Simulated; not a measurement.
# Au4F23Ca2, LDA: a self-consistent calculation at fixed positions

Program: an electronic-structure code (development build), plane waves with its own PAW datasets. The cell is a crystal's, with a point defect. It was generated, and needn't be a real material.

## Input

Lengths are in Å, energies in eV and positions fractional. Keys for the starting density, mixing and convergence are left out.

```yaml
crystal:
  lattice:
    - [9.966828, 0.063903, -0.065918]
    - [0.031951, 5.03722, 0.041468]
    - [-0.055345, 0.069634, 8.475764]
  atoms:
    - { symbol: Au, position: [0.001688, 0.480572, 0.275195] }
    - { symbol: Au, position: [0.480077, 0.514036, 0.288315] }
    - { symbol: Au, position: [0.249189, 0.993489, 0.703457] }
    - { symbol: Au, position: [0.741224, 0.005249, 0.728609] }
    - { symbol: F, position: [0.111338, 0.785326, 0.265559] }
    - { symbol: F, position: [0.64087, 0.759372, 0.278523] }
    - { symbol: F, position: [0.381385, 0.735961, 0.717567] }
    - { symbol: F, position: [0.849231, 0.72035, 0.709028] }
    - { symbol: F, position: [0.347854, 0.279041, 0.257821] }
    - { symbol: F, position: [0.884455, 0.238488, 0.236764] }
    - { symbol: F, position: [0.131453, 0.282546, 0.725238] }
    - { symbol: F, position: [0.648699, 0.287725, 0.735378] }
    - { symbol: F, position: [0.00391, 0.473948, 0.051797] }
    - { symbol: F, position: [0.494536, 0.442593, 0.037049] }
    - { symbol: F, position: [0.241901, 0.013332, 0.950896] }
    - { symbol: F, position: [0.753332, 0.027094, 0.96745] }
    - { symbol: F, position: [0.009143, 0.511233, 0.526227] }
    - { symbol: F, position: [0.528326, 0.530815, 0.482239] }
    - { symbol: F, position: [0.250297, 0.013618, 0.500696] }
    - { symbol: Ca, position: [0.022134, 0.002196, 0.999044] }
    - { symbol: Ca, position: [0.506307, 0.955416, 0.012874] }
    - { symbol: F, position: [0.139053, 0.22143, 0.2941] }
    - { symbol: F, position: [0.645697, 0.220083, 0.285419] }
    - { symbol: F, position: [0.125266, 0.696537, 0.726638] }
    - { symbol: F, position: [0.618041, 0.761724, 0.729034] }
    - { symbol: F, position: [0.386249, 0.768843, 0.251741] }
    - { symbol: F, position: [0.867, 0.725816, 0.288381] }
    - { symbol: F, position: [0.349776, 0.256656, 0.734201] }
    - { symbol: F, position: [0.895831, 0.28176, 0.730098] }
kpoints:
  mp_grid: { grid: [2, 4, 2], shift: [0.5, 0.0, 0.5] }
magnetization:
  spin_polarized: false
scf:
  occupations: { method: fermi_dirac }
  lower_state_search: "off"
hamiltonian:
  pseudopotentials: { kind: paw }
  xc: lda
total_charge: 1
basis:
  ecutwfc: 420
```

## Result

- Free energy: -73228.9393 eV per cell, -2525.1358 eV per atom (its zero depends on the PAW datasets)
- Energy extrapolated to zero smearing: -73228.7388 eV per cell
- Valence electrons: 256
- k-points at the start of the run: 8
- Spin: not polarised

Electrons near each atom are the smooth valence density's integral over a sphere (radii in Å: Au 1.40, F 0.96, Ca 1.40). The spheres may overlap, only waves up to 11 Å⁻¹ are summed, and the values aren't ionic charges.

| Atom | Electrons |
|---|---|
| Au 1 | 19.25 |
| Au 2 | 19.83 |
| Au 3 | 19.70 |
| Au 4 | 19.43 |
| F 5 | 6.67 |
| F 6 | 6.56 |
| F 7 | 6.69 |
| F 8 | 6.70 |
| F 9 | 6.71 |
| F 10 | 6.80 |
| F 11 | 6.66 |
| F 12 | 6.86 |
| F 13 | 6.69 |
| F 14 | 6.61 |
| F 15 | 6.65 |
| F 16 | 6.62 |
| F 17 | 6.46 |
| F 18 | 6.78 |
| F 19 | 6.78 |
| Ca 20 | 8.25 |
| Ca 21 | 8.18 |
| F 22 | 6.66 |
| F 23 | 6.51 |
| F 24 | 6.61 |
| F 25 | 6.78 |
| F 26 | 7.04 |
| F 27 | 6.69 |
| F 28 | 6.85 |
| F 29 | 6.55 |

Long-wave Fourier components of the smooth valence density, as its integral over the cell times exp(-iG·r), in electrons:

| h k l | d, Å | Re | Im |
|---|---|---|---|
| 1 0 0 | 9.966 | 2.30 | -9.24 |
| 0 0 1 | 8.474 | -5.70 | -0.63 |
| 1 0 -1 | 6.499 | 1.53 | 7.06 |
| 1 0 1 | 6.414 | -0.68 | 7.04 |
| 0 1 0 | 5.036 | 4.36 | -2.37 |
| 2 0 0 | 4.983 | 12.2 | -4.94 |
| 1 1 0 | 4.519 | -5.78 | -14.4 |
| 1 -1 0 | 4.472 | 0.17 | 3.48 |
| 0 1 1 | 4.361 | 20.0 | 45.1 |
| 2 0 -1 | 4.321 | 4.28 | 64.0 |
| 0 1 -1 | 4.298 | 20.6 | -56.9 |
| 2 0 1 | 4.271 | 15.4 | -59.5 |
| 0 0 2 | 4.237 | -91.9 | -5.61 |
| 1 1 1 | 4.002 | 3.96 | 5.45 |

This state isn't known to be the ground state.
